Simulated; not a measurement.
# Os2Ge4, r2SCAN +U: a self-consistent calculation at fixed positions

Program: an electronic-structure code (development build), plane waves with its own PAW datasets. The cell is a known structure type with other elements put in, at an estimated volume. It was generated, and needn't be a real material.

## Input

Lengths are in Å, energies in eV and positions fractional. Keys for the starting density, mixing and convergence are left out.

```yaml
crystal:
  lattice:
    - [0.0, 4.673401, 0.0]
    - [0.0, -2.3367, 4.31205]
    - [4.063098, 2.3367, 0.0]
  atoms:
    - { symbol: Os, position: [0.0, 0.0, 0.0] }
    - { symbol: Os, position: [0.25, 0.5, 0.5] }
    - { symbol: Ge, position: [0.67, 0.0, 0.66] }
    - { symbol: Ge, position: [0.33, 0.0, 0.34] }
    - { symbol: Ge, position: [0.58, 0.5, 0.84] }
    - { symbol: Ge, position: [0.92, 0.5, 0.16] }
kpoints:
  mp_grid: { grid: [5, 4, 5], shift: [0.0, 0.5, 0.0] }
magnetization:
  spin_polarized: false
scf:
  occupations: { method: fermi_dirac }
  lower_state_search: "off"
hamiltonian:
  pseudopotentials: { kind: paw }
  xc: r2scan
  hubbard:
    projectors: all-electron-ortho-atomic
    sites: [{ species: Os, l: d, u_eff: 3.88 }]
basis:
  ecutwfc: 500
```

## Result

- Free energy: -39995.1155 eV per cell, -6665.8526 eV per atom (its zero depends on the PAW datasets)
- Energy extrapolated to zero smearing: -39995.0489 eV per cell
- Valence electrons: 88
- k-points at the start of the run: 30
- Spin: not polarised

Electrons near each atom are the smooth valence density's integral over a sphere (radii in Å: Os 1.40, Ge 1.40). The spheres may overlap, only waves up to 11 Å⁻¹ are summed, and the values aren't ionic charges.

| Atom | Electrons |
|---|---|
| Os 1 | 15.32 |
| Os 2 | 15.32 |
| Ge 3 | 13.52 |
| Ge 4 | 13.52 |
| Ge 5 | 13.52 |
| Ge 6 | 13.52 |

Eigenvalues of the Hubbard occupation matrices (for one spin):

- Os 1 5d: 0.71 0.72 0.73 0.74 0.83
- Os 2 5d: 0.71 0.72 0.73 0.74 0.83

Long-wave Fourier components of the smooth valence density, as its integral over the cell times exp(-iG·r), in electrons:

| h k l | d, Å | Re | Im |
|---|---|---|---|
| 1 0 0 | 3.667 | 0.67 | -0.67 |
| 1 0 1 | 3.667 | 0.67 | 0.67 |
| 1 -1 0 | 3.667 | 0.67 | 0.67 |
| 1 -1 1 | 3.667 | 0.67 | -0.67 |
| 0 1 1 | 2.957 | -2.34 | 0.00 |
| 0 1 -1 | 2.957 | -2.34 | 0.00 |
| 1 1 1 | 2.344 | -1.19 | 1.19 |
| 1 -2 0 | 2.344 | -1.19 | 1.19 |
| 1 1 0 | 2.344 | -1.19 | -1.19 |
| 1 -2 1 | 2.344 | -1.19 | -1.19 |
| 1 0 2 | 2.261 | 22.4 | -22.4 |
| 1 -1 2 | 2.261 | 22.4 | 22.4 |
| 1 0 -1 | 2.261 | 22.4 | 22.4 |
| 1 -1 -1 | 2.261 | 22.4 | -22.4 |

This state isn't known to be the ground state.
